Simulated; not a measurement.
# Os2As4, r2SCAN with spin-orbit coupling: a self-consistent calculation at fixed positions

Program: an electronic-structure code (development build), plane waves with its own PAW datasets. The cell is a known structure type with other elements put in, at an estimated volume. It was generated, and needn't be a real material.

## Input

Lengths are in Å, energies in eV and positions fractional. Keys for the starting density, mixing and convergence are left out.

```yaml
crystal:
  lattice:
    - [5.526854, 0.0, 0.0]
    - [0.0, 6.296128, 0.0]
    - [0.0, 0.0, 3.022618]
  atoms:
    - { symbol: Os, position: [0.0, 0.0, 0.0], spin: 2, spin_axis: [0.0, 0.0, 1.0] }
    - { symbol: Os, position: [0.5, 0.5, 0.5], spin: 2, spin_axis: [0.0, 0.0, 1.0] }
    - { symbol: As, position: [0.17, 0.3666, 0.0] }
    - { symbol: As, position: [0.83, 0.6334, 0.0] }
    - { symbol: As, position: [0.67, 0.1334, 0.5] }
    - { symbol: As, position: [0.33, 0.8666, 0.5] }
kpoints:
  mp_grid: { grid: [3, 3, 6], shift: [0.0, 0.0, 0.5] }
magnetization:
  noncollinear: true
  spin_orbit: true
scf:
  occupations: { method: methfessel_paxton, width: 0.0835 }
hamiltonian:
  pseudopotentials: { kind: paw_fr }
  xc: r2scan
basis:
  ecutwfc: 500
```

## Result

- Free energy: -42193.7870 eV per cell, -7032.2978 eV per atom (its zero depends on the PAW datasets)
- Energy extrapolated to zero smearing: -42193.7870 eV per cell
- Valence electrons: 92
- k-points at the start of the run: 12
- Spin: spinor wavefunctions, with every site's spin moment under 0.01 μB

Electrons near each atom are the smooth valence density's integral over a sphere (radii in Å: Os 1.40, As 1.40). The spheres may overlap, only waves up to 11 Å⁻¹ are summed, and the values aren't ionic charges.

| Atom | Electrons |
|---|---|
| Os 1 | 15.05 |
| Os 2 | 15.05 |
| As 3 | 14.30 |
| As 4 | 14.30 |
| As 5 | 14.30 |
| As 6 | 14.30 |

Long-wave Fourier components of the smooth valence density, as its integral over the cell times exp(-iG·r), in electrons:

| h k l | d, Å | Re | Im |
|---|---|---|---|
| 1 1 0 | 4.154 | 8.21 | 0.00 |
| 1 -1 0 | 4.154 | 8.21 | 0.00 |
| 0 2 0 | 3.148 | 14.6 | 0.00 |
| 2 0 0 | 2.763 | -3.78 | 0.00 |
| 1 2 0 | 2.735 | 32.6 | 0.00 |
| 1 -2 0 | 2.735 | -32.6 | 0.00 |
| 0 1 1 | 2.725 | -8.69 | 0.00 |
| 0 1 -1 | 2.725 | -8.69 | 0.00 |
| 1 0 1 | 2.652 | 33.8 | 0.00 |
| 1 0 -1 | 2.652 | 33.8 | 0.00 |
| 2 1 0 | 2.530 | -22.3 | 0.00 |
| 2 -1 0 | 2.530 | 22.3 | 0.00 |
| 1 1 1 | 2.444 | -22.4 | 0.00 |
| 1 1 -1 | 2.444 | -22.4 | 0.00 |

This state isn't known to be the ground state.
